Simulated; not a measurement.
# K3Se4, r2SCAN with spin-orbit coupling: a self-consistent calculation at fixed positions

Program: an electronic-structure code (development build), plane waves with its own PAW datasets. The cell is a crystal's, with a point defect. It was generated, and needn't be a real material.

## Input

Lengths are in Å, energies in eV and positions fractional. Keys for the starting density, mixing and convergence are left out.

```yaml
crystal:
  lattice:
    - [7.693489, -0.123971, 0.060154]
    - [-0.110199, 6.751357, 0.08784]
    - [0.032262, 0.052999, 4.161172]
  atoms:
    - { symbol: K, position: [0.218275, 0.004688, 0.233178] }
    - { symbol: K, position: [0.802518, 0.970276, 0.724203] }
    - { symbol: K, position: [0.713854, 0.51909, 0.771644] }
    - { symbol: Se, position: [0.586103, 0.211566, 0.168095] }
    - { symbol: Se, position: [0.433479, 0.811872, 0.757219] }
    - { symbol: Se, position: [0.076567, 0.302521, 0.78709] }
    - { symbol: Se, position: [0.940279, 0.70086, 0.246126] }
kpoints:
  mp_grid: { grid: [3, 3, 4], shift: [0.0, 0.0, 0.5] }
magnetization:
  noncollinear: true
  spin_orbit: true
scf:
  occupations: { method: fermi_dirac }
hamiltonian:
  pseudopotentials: { kind: paw_fr }
  xc: r2scan
total_charge: 1
basis:
  ecutwfc: 500
```

## Result

- Free energy: -26529.0385 eV per cell, -3789.8626 eV per atom (its zero depends on the PAW datasets)
- Energy extrapolated to zero smearing: -26528.8399 eV per cell
- Valence electrons: 90
- k-points at the start of the run: 18
- Spin: spinor wavefunctions, with every site's spin moment under 0.01 μB

Electrons near each atom are the smooth valence density's integral over a sphere (radii in Å: K 1.40, Se 1.40). The spheres may overlap, only waves up to 11 Å⁻¹ are summed, and the values aren't ionic charges.

| Atom | Electrons |
|---|---|
| K 1 | 7.92 |
| K 2 | 7.94 |
| K 3 | 7.94 |
| Se 4 | 14.66 |
| Se 5 | 14.64 |
| Se 6 | 14.59 |
| Se 7 | 14.76 |

Long-wave Fourier components of the smooth valence density, as its integral over the cell times exp(-iG·r), in electrons:

| h k l | d, Å | Re | Im |
|---|---|---|---|
| 1 0 0 | 7.690 | 3.05 | 7.67 |
| 0 1 0 | 6.747 | 7.46 | 1.60 |
| 1 -1 0 | 5.156 | -9.27 | -7.81 |
| 1 1 0 | 4.991 | -11.3 | -6.23 |
| 0 0 1 | 4.160 | 10.7 | 7.52 |
| 2 0 0 | 3.845 | 14.3 | -4.69 |
| 1 0 1 | 3.684 | 0.04 | -2.53 |
| 1 0 -1 | 3.634 | -6.51 | 4.38 |
| 0 1 1 | 3.583 | -1.12 | -11.6 |
| 0 1 -1 | 3.500 | 0.17 | -3.76 |
| 2 -1 0 | 3.389 | 29.8 | 2.54 |
| 0 2 0 | 3.373 | -21.2 | 3.51 |
| 2 1 0 | 3.295 | -39.1 | 7.39 |
| 1 -1 -1 | 3.252 | 38.1 | -6.18 |

A later search on this cell and these settings reached a state 81 meV per atom lower, so the state above isn't the ground state.
